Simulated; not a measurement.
# Fe4H4O8, r2SCAN: a self-consistent calculation at fixed positions

Program: an electronic-structure code (development build), plane waves with its own PAW datasets. The cell matches entry 9002158 of the Crystallography Open Database, at 0.967 times its volume per atom.

## Input

Lengths are in Å, energies in eV and positions fractional. Keys for the starting density, mixing and convergence are left out.

```yaml
crystal:
  lattice:
    - [9.80216263, 0.0, 0.0]
    - [0.0, 2.97899364, 0.0]
    - [0.0, 0.0, 4.52860823]
  atoms:
    - { symbol: Fe, position: [0.1459, 0.25, 0.9514] }
    - { symbol: Fe, position: [0.3541, 0.75, 0.4514] }
    - { symbol: Fe, position: [0.6459, 0.25, 0.5486] }
    - { symbol: Fe, position: [0.8541, 0.75, 0.0486] }
    - { symbol: H, position: [0.899, 0.25, 0.601] }
    - { symbol: H, position: [0.601, 0.75, 0.101] }
    - { symbol: H, position: [0.399, 0.25, 0.899] }
    - { symbol: H, position: [0.101, 0.75, 0.399] }
    - { symbol: O, position: [0.801, 0.25, 0.285] }
    - { symbol: O, position: [0.699, 0.75, 0.785] }
    - { symbol: O, position: [0.301, 0.25, 0.215] }
    - { symbol: O, position: [0.199, 0.75, 0.715] }
    - { symbol: O, position: [0.9483, 0.25, 0.804] }
    - { symbol: O, position: [0.5517, 0.75, 0.304] }
    - { symbol: O, position: [0.4483, 0.25, 0.696] }
    - { symbol: O, position: [0.0517, 0.75, 0.196] }
kpoints:
  mp_grid: { grid: [2, 6, 4], shift: [0.5, 0.0, 0.5] }
magnetization:
  spin_polarized: false
scf:
  occupations: { method: cold, width: 0.1201 }
  lower_state_search: "off"
hamiltonian:
  pseudopotentials: { kind: paw }
  xc: r2scan
basis:
  ecutwfc: 500
```

## Result

- Free energy: -22552.5223 eV per cell, -1409.5326 eV per atom (its zero depends on the PAW datasets)
- Energy extrapolated to zero smearing: -22552.5260 eV per cell
- Valence electrons: 116
- k-points at the start of the run: 8
- Spin: not polarised

Electrons near each atom are the smooth valence density's integral over a sphere (radii in Å: Fe 1.40, H 0.66, O 0.95). The spheres may overlap, only waves up to 11 Å⁻¹ are summed, and the values aren't ionic charges.

| Atom | Electrons |
|---|---|
| Fe 1 | 16.32 |
| Fe 2 | 16.32 |
| Fe 3 | 16.32 |
| Fe 4 | 16.32 |
| H 5 | 0.89 |
| H 6 | 0.89 |
| H 7 | 0.89 |
| H 8 | 0.89 |
| O 9 | 5.71 |
| O 10 | 5.71 |
| O 11 | 5.71 |
| O 12 | 5.71 |
| O 13 | 5.82 |
| O 14 | 5.82 |
| O 15 | 5.82 |
| O 16 | 5.82 |

Long-wave Fourier components of the smooth valence density, as its integral over the cell times exp(-iG·r), in electrons:

| h k l | d, Å | Re | Im |
|---|---|---|---|
| 2 0 0 | 4.901 | -13.5 | 0.00 |
| 1 0 1 | 4.111 | 33.5 | 0.00 |
| 1 0 -1 | 4.111 | 33.5 | 0.00 |
| 2 0 1 | 3.326 | 12.7 | 0.00 |
| 2 0 -1 | 3.326 | -12.7 | 0.00 |
| 3 0 1 | 2.650 | -30.7 | 0.00 |
| 3 0 -1 | 2.650 | -30.7 | 0.00 |
| 2 1 0 | 2.546 | -18.9 | 0.00 |
| 2 -1 0 | 2.546 | 18.9 | 0.00 |
| 0 1 1 | 2.489 | 12.6 | 0.00 |
| 0 1 -1 | 2.489 | -12.6 | 0.00 |
| 4 0 0 | 2.450 | -27.4 | 0.00 |
| 1 1 1 | 2.412 | -32.0 | 0.00 |
| 1 1 -1 | 2.412 | -32.0 | 0.00 |

This state isn't known to be the ground state.
